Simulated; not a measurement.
# BMg3, a composed functional: a self-consistent calculation at fixed positions

Program: an electronic-structure code (development build), plane waves with its own PAW datasets. The cell is a known structure type with other elements put in, then strained and with its atoms displaced. It was generated, and needn't be a real material.

## Input

Lengths are in Å, energies in eV and positions fractional. Keys for the starting density, mixing and convergence are left out.

```yaml
crystal:
  lattice:
    - [-0.040389, 4.140006, 0.007703]
    - [4.097664, -0.040389, -0.007685]
    - [2.036084, 2.042345, -3.980774]
  atoms:
    - { symbol: B, position: [0.007536, 0.008829, 0.002323] }
    - { symbol: Mg, position: [0.462197, 0.493436, 0.006394] }
    - { symbol: Mg, position: [0.269141, 0.748484, 0.498351] }
    - { symbol: Mg, position: [0.757638, 0.25807, 0.475749] }
kpoints:
  mp_grid: { grid: [5, 5, 5], shift: [0.5, 0.0, 0.0] }
magnetization:
  spin_polarized: false
scf:
  occupations: { method: fermi_dirac, width: 0.0384 }
  lower_state_search: "off"
hamiltonian:
  pseudopotentials: { kind: paw }
  xc: { exchange: rpw86, correlation: vwn5 }
basis:
  ecutwfc: 420
```

## Result

- Free energy: -5998.1124 eV per cell, -1499.5281 eV per atom (its zero depends on the PAW datasets)
- Energy extrapolated to zero smearing: -5998.1063 eV per cell
- Valence electrons: 33
- k-points at the start of the run: 63
- Spin: not polarised

Electrons near each atom are the smooth valence density's integral over a sphere (radii in Å: B 1.15, Mg 1.40). The spheres may overlap, only waves up to 11 Å⁻¹ are summed, and the values aren't ionic charges.

| Atom | Electrons |
|---|---|
| B 1 | 2.36 |
| Mg 2 | 9.06 |
| Mg 3 | 9.02 |
| Mg 4 | 9.03 |

Long-wave Fourier components of the smooth valence density, as its integral over the cell times exp(-iG·r), in electrons:

| h k l | d, Å | Re | Im |
|---|---|---|---|
| 0 0 1 | 3.981 | -5.87 | -1.67 |
| 1 0 0 | 3.678 | -6.24 | -1.88 |
| 1 0 1 | 3.667 | -4.05 | -1.65 |
| 0 1 1 | 3.648 | -6.50 | -0.18 |
| 0 1 0 | 3.638 | -6.31 | -0.42 |
| 1 -1 0 | 2.941 | -5.72 | 2.30 |
| 1 1 1 | 2.884 | -5.80 | 1.84 |
| 1 -1 -1 | 2.371 | 19.4 | -0.33 |
| 1 -1 1 | 2.359 | 19.5 | 1.20 |
| 1 1 2 | 2.335 | 19.2 | 1.86 |
| 1 1 0 | 2.335 | 19.2 | 0.34 |
| 1 0 -1 | 2.238 | -5.64 | -1.62 |
| 0 1 2 | 2.231 | -4.09 | 0.38 |
| 1 0 2 | 2.230 | -7.53 | -1.17 |

This state isn't known to be the ground state.
